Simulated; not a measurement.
# FeCl4Rb2, revPBE: a self-consistent calculation at fixed positions

Program: an electronic-structure code (development build), plane waves with its own PAW datasets. The cell is a known structure type with other elements put in, at an estimated volume. It was generated, and needn't be a real material.

## Input

Lengths are in Å, energies in eV and positions fractional. Keys for the starting density, mixing and convergence are left out.

```yaml
crystal:
  lattice:
    - [7.15878785, 0.0, 0.0]
    - [0.0, 7.15878785, 0.0]
    - [0.0, 0.0, 4.16326708]
  atoms:
    - { symbol: Fe, position: [0.0, 0.0, 0.0] }
    - { symbol: Cl, position: [0.23, 0.23, 0.0] }
    - { symbol: Cl, position: [0.77, 0.23, 0.0] }
    - { symbol: Cl, position: [0.77, 0.77, 0.0] }
    - { symbol: Cl, position: [0.23, 0.77, 0.0] }
    - { symbol: Rb, position: [0.5, 0.0, 0.5] }
    - { symbol: Rb, position: [0.0, 0.5, 0.5] }
kpoints:
  mp_grid: { grid: [3, 3, 4], shift: [0.0, 0.0, 0.5] }
magnetization:
  spin_polarized: false
scf:
  occupations: { method: fermi_dirac, width: 0.0705 }
  lower_state_search: "off"
hamiltonian:
  pseudopotentials: { kind: paw }
  xc: revpbe
basis:
  ecutwfc: 420
```

## Result

- Free energy: -15365.2148 eV per cell, -2195.0307 eV per atom (its zero depends on the PAW datasets)
- Energy extrapolated to zero smearing: -15365.0826 eV per cell
- Valence electrons: 62
- k-points at the start of the run: 6
- Spin: not polarised

Electrons near each atom are the smooth valence density's integral over a sphere (radii in Å: Fe 1.40, Cl 1.28, Rb 1.40). The spheres may overlap, only waves up to 11 Å⁻¹ are summed, and the values aren't ionic charges.

| Atom | Electrons |
|---|---|
| Fe 1 | 15.42 |
| Cl 2 | 6.25 |
| Cl 3 | 6.25 |
| Cl 4 | 6.25 |
| Cl 5 | 6.25 |
| Rb 6 | 7.48 |
| Rb 7 | 7.48 |

Long-wave Fourier components of the smooth valence density, as the integral over the cell of the density times exp(-iG·r), in electrons:

| h k l | d, Å | Re | Im |
|---|---|---|---|
| 0 1 0 | 7.159 | 18.0 | 0.00 |
| 1 0 0 | 7.159 | 18.0 | 0.00 |
| 1 1 0 | 5.062 | 1.09 | 0.00 |
| 1 -1 0 | 5.062 | 1.09 | 0.00 |
| 0 0 1 | 4.163 | 21.5 | 0.00 |
| 0 1 1 | 3.599 | 14.6 | 0.00 |
| 0 1 -1 | 3.599 | 14.6 | 0.00 |
| 1 0 1 | 3.599 | 14.6 | 0.00 |
| 1 0 -1 | 3.599 | 14.6 | 0.00 |
| 0 2 0 | 3.579 | 5.58 | 0.00 |
| 2 0 0 | 3.579 | 5.58 | 0.00 |
| 1 1 1 | 3.216 | 21.1 | 0.00 |
| 1 1 -1 | 3.216 | 21.1 | 0.00 |
| 1 -1 1 | 3.216 | 21.1 | 0.00 |

This state isn't known to be the ground state. Spin polarisation was switched off, and a magnetic state may lie much lower.
